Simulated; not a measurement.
# Te2Sm2Se2Li4, PBE: a self-consistent calculation at fixed positions

Program: an electronic-structure code (development build), plane waves with its own PAW datasets. The cell is a stack of two films. It was generated, and needn't be a real material.

## Input

Lengths are in Å, energies in eV and positions fractional. Keys for the starting density, mixing and convergence are left out.

```yaml
crystal:
  lattice:
    - [4.502032, 0.024352, 0.039437]
    - [2.229927, -3.874005, -0.011362]
    - [0.13102, 0.119233, 14.807884]
  atoms:
    - { symbol: Te, position: [0.07673, 0.048338, 0.067217] }
    - { symbol: Te, position: [0.384043, 0.387378, 0.35268] }
    - { symbol: Sm, position: [0.711614, 0.711164, 0.216067] }
    - { symbol: Sm, position: [0.05166, 0.06394, 0.498199] }
    - { symbol: Se, position: [0.786871, 0.758142, 0.66877] }
    - { symbol: Se, position: [0.136407, 0.093191, 0.880605] }
    - { symbol: Li, position: [0.140292, 0.079214, 0.722475] }
    - { symbol: Li, position: [0.476515, 0.409166, 0.940373] }
    - { symbol: Li, position: [0.462451, 0.440406, 0.61666] }
    - { symbol: Li, position: [0.810211, 0.78123, 0.835483] }
kpoints:
  mp_grid: { grid: [5, 5, 2], shift: [0.0, 0.0, 0.0] }
magnetization:
  spin_polarized: false
scf:
  occupations: { method: fermi_dirac }
  lower_state_search: "off"
hamiltonian:
  pseudopotentials: { kind: paw }
  xc: pbe
basis:
  ecutwfc: 420
```

## Result

- Free energy: -42206.5638 eV per cell, -4220.6564 eV per atom (its zero depends on the PAW datasets)
- Energy extrapolated to zero smearing: -42205.6780 eV per cell
- Valence electrons: 108
- k-points at the start of the run: 26
- Spin: not polarised

Electrons near each atom are the smooth valence density's integral over a sphere (radii in Å: Te 1.40, Sm 1.40, Se 1.40, Li 1.40). The spheres may overlap, only waves up to 11 Å⁻¹ are summed, and the values aren't ionic charges.

| Atom | Electrons |
|---|---|
| Te 1 | 14.11 |
| Te 2 | 14.16 |
| Sm 3 | 13.59 |
| Sm 4 | 13.67 |
| Se 5 | 15.02 |
| Se 6 | 15.12 |
| Li 7 | 2.84 |
| Li 8 | 2.51 |
| Li 9 | 2.71 |
| Li 10 | 2.74 |

Long-wave Fourier components of the smooth valence density, as its integral over the cell times exp(-iG·r), in electrons:

| h k l | d, Å | Re | Im |
|---|---|---|---|
| 0 0 1 | 14.805 | -1.95 | -1.41 |
| 0 0 2 | 7.402 | -1.39 | 0.35 |
| 0 0 3 | 4.935 | 2.50 | 4.49 |
| 1 0 0 | 3.913 | 18.4 | -3.75 |
| 0 1 0 | 3.886 | 19.2 | 0.07 |
| 1 1 0 | 3.877 | -0.35 | -16.1 |
| 1 0 1 | 3.805 | 6.06 | 6.69 |
| 0 1 -1 | 3.773 | 15.1 | -15.4 |
| 1 0 -1 | 3.762 | 10.0 | -19.0 |
| 1 1 1 | 3.757 | 8.64 | -21.7 |
| 1 1 -1 | 3.744 | -3.21 | -13.1 |
| 0 1 1 | 3.744 | 8.36 | 9.80 |
| 0 0 4 | 3.701 | -12.8 | 4.91 |
| 1 0 2 | 3.493 | 39.5 | -26.8 |

This state isn't known to be the ground state.
